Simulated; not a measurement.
# La4I2Ni4, BLYP: a self-consistent calculation at fixed positions

Program: an electronic-structure code (development build), plane waves with its own PAW datasets. The cell is a known structure type with other elements put in, then strained and with its atoms displaced. It was generated, and needn't be a real material.

## Input

Lengths are in Å, energies in eV and positions fractional. Keys for the starting density, mixing and convergence are left out.

```yaml
crystal:
  lattice:
    - [3.995092, -0.002422, 0.022903]
    - [-1.999643, 3.462944, 0.000152]
    - [0.100435, 0.058758, 17.570481]
  atoms:
    - { symbol: La, position: [0.967802, 0.943226, 0.39388] }
    - { symbol: La, position: [0.998299, 0.958693, 0.885538] }
    - { symbol: La, position: [0.038911, 0.96687, 0.101902] }
    - { symbol: La, position: [0.062175, 0.038575, 0.614246] }
    - { symbol: I, position: [0.662792, 0.288638, 0.245758] }
    - { symbol: I, position: [0.340036, 0.691993, 0.742265] }
    - { symbol: Ni, position: [0.747717, 0.334203, 0.515531] }
    - { symbol: Ni, position: [0.377796, 0.635197, 0.000934] }
    - { symbol: Ni, position: [0.736966, 0.376808, 0.009368] }
    - { symbol: Ni, position: [0.326203, 0.654197, 0.503373] }
kpoints:
  mp_grid: { grid: [5, 5, 1], shift: [0.0, 0.0, 0.0] }
magnetization:
  spin_polarized: false
scf:
  occupations: { method: methfessel_paxton, width: 0.0215 }
  lower_state_search: "off"
hamiltonian:
  pseudopotentials: { kind: paw }
  xc: blyp
basis:
  ecutwfc: 420
```

## Result

- Free energy: -63536.1422 eV per cell, -6353.6142 eV per atom (its zero depends on the PAW datasets)
- Energy extrapolated to zero smearing: -63536.1421 eV per cell
- Valence electrons: 150
- k-points at the start of the run: 13
- Spin: not polarised

Electrons near each atom are the smooth valence density's integral over a sphere (radii in Å: La 1.40, I 1.40, Ni 1.38). The spheres may overlap, only waves up to 11 Å⁻¹ are summed, and the values aren't ionic charges.

| Atom | Electrons |
|---|---|
| La 1 | 8.25 |
| La 2 | 8.27 |
| La 3 | 8.36 |
| La 4 | 8.35 |
| I 5 | 15.21 |
| I 6 | 15.26 |
| Ni 7 | 18.08 |
| Ni 8 | 17.98 |
| Ni 9 | 18.03 |
| Ni 10 | 18.06 |

Long-wave Fourier components of the smooth valence density, as its integral over the cell times exp(-iG·r), in electrons:

| h k l | d, Å | Re | Im |
|---|---|---|---|
| 0 0 1 | 17.569 | -0.14 | 2.02 |
| 0 0 2 | 8.785 | 45.2 | -8.63 |
| 0 0 3 | 5.856 | 2.01 | 1.34 |
| 0 0 4 | 4.392 | 63.0 | -8.09 |
| 0 0 5 | 3.514 | -0.15 | 0.17 |
| 1 -1 0 | 3.462 | -24.8 | 4.74 |
| 0 1 0 | 3.462 | -23.1 | 2.64 |
| 1 0 0 | 3.458 | -11.2 | 4.06 |
| 1 0 1 | 3.402 | 15.5 | 3.45 |
| 1 -1 1 | 3.401 | -8.48 | -3.07 |
| 0 1 1 | 3.401 | -23.4 | 0.84 |
| 1 -1 -1 | 3.393 | 26.5 | -5.21 |
| 0 1 -1 | 3.392 | 15.2 | 2.74 |
| 1 0 -1 | 3.385 | -23.9 | 3.01 |

This state isn't known to be the ground state.
